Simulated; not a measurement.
# Cr4Br2, r2SCAN with spin-orbit coupling: a self-consistent calculation at fixed positions

Program: an electronic-structure code (development build), plane waves with its own PAW datasets. The cell is a known structure type with other elements put in, at an estimated volume. It was generated, and needn't be a real material.

## Input

Lengths are in Å, energies in eV and positions fractional. Keys for the starting density, mixing and convergence are left out.

```yaml
crystal:
  lattice:
    - [5.81108, 0.0, 0.0]
    - [0.0, 5.256061, 0.0]
    - [0.0, 0.0, 3.488863]
  atoms:
    - { symbol: Cr, position: [0.65875, 0.25295, 0.0] }
    - { symbol: Cr, position: [0.34125, 0.74705, 0.0] }
    - { symbol: Cr, position: [0.15875, 0.24705, 0.5] }
    - { symbol: Cr, position: [0.84125, 0.75295, 0.5] }
    - { symbol: Br, position: [0.0, 0.0, 0.0] }
    - { symbol: Br, position: [0.5, 0.5, 0.5] }
kpoints:
  mp_grid: { grid: [3, 4, 5], shift: [0.0, 0.5, 0.0] }
magnetization:
  noncollinear: true
  spin_orbit: true
scf:
  occupations: { method: fermi_dirac, width: 0.0969 }
hamiltonian:
  pseudopotentials: { kind: paw_fr }
  xc: r2scan
basis:
  ecutwfc: 500
```

## Result

- Free energy: -19094.0415 eV per cell, -3182.3403 eV per atom (its zero depends on the PAW datasets)
- Energy extrapolated to zero smearing: -19093.8332 eV per cell
- Valence electrons: 70
- k-points at the start of the run: 12
- Spin: spinor wavefunctions, with every site's spin moment under 0.01 μB

Electrons near each atom are the smooth valence density's integral over a sphere (radii in Å: Cr 1.40, Br 1.40). The spheres may overlap, only waves up to 11 Å⁻¹ are summed, and the values aren't ionic charges.

| Atom | Electrons |
|---|---|
| Cr 1 | 13.33 |
| Cr 2 | 13.33 |
| Cr 3 | 13.33 |
| Cr 4 | 13.33 |
| Br 5 | 6.75 |
| Br 6 | 6.75 |

Long-wave Fourier components of the smooth valence density, as its integral over the cell times exp(-iG·r), in electrons:

| h k l | d, Å | Re | Im |
|---|---|---|---|
| 1 1 0 | 3.898 | 8.23 | 0.00 |
| 1 -1 0 | 3.898 | 8.23 | 0.00 |
| 1 0 1 | 2.991 | -14.8 | 0.00 |
| 1 0 -1 | 2.991 | -14.8 | 0.00 |
| 0 1 1 | 2.907 | 4.48 | 0.00 |
| 0 1 -1 | 2.907 | 4.48 | 0.00 |
| 2 0 0 | 2.905 | -9.84 | 0.00 |
| 0 2 0 | 2.628 | -29.8 | 0.00 |
| 1 1 1 | 2.600 | 28.4 | 0.00 |
| 1 1 -1 | 2.600 | 28.4 | 0.00 |
| 1 -1 1 | 2.600 | -28.4 | 0.00 |
| 1 -1 -1 | 2.600 | -28.4 | 0.00 |
| 2 1 0 | 2.543 | -30.2 | 0.00 |
| 2 -1 0 | 2.543 | 30.2 | 0.00 |

A later search on this cell and these settings reached a state 1069 meV per atom lower, so the state above isn't the ground state.
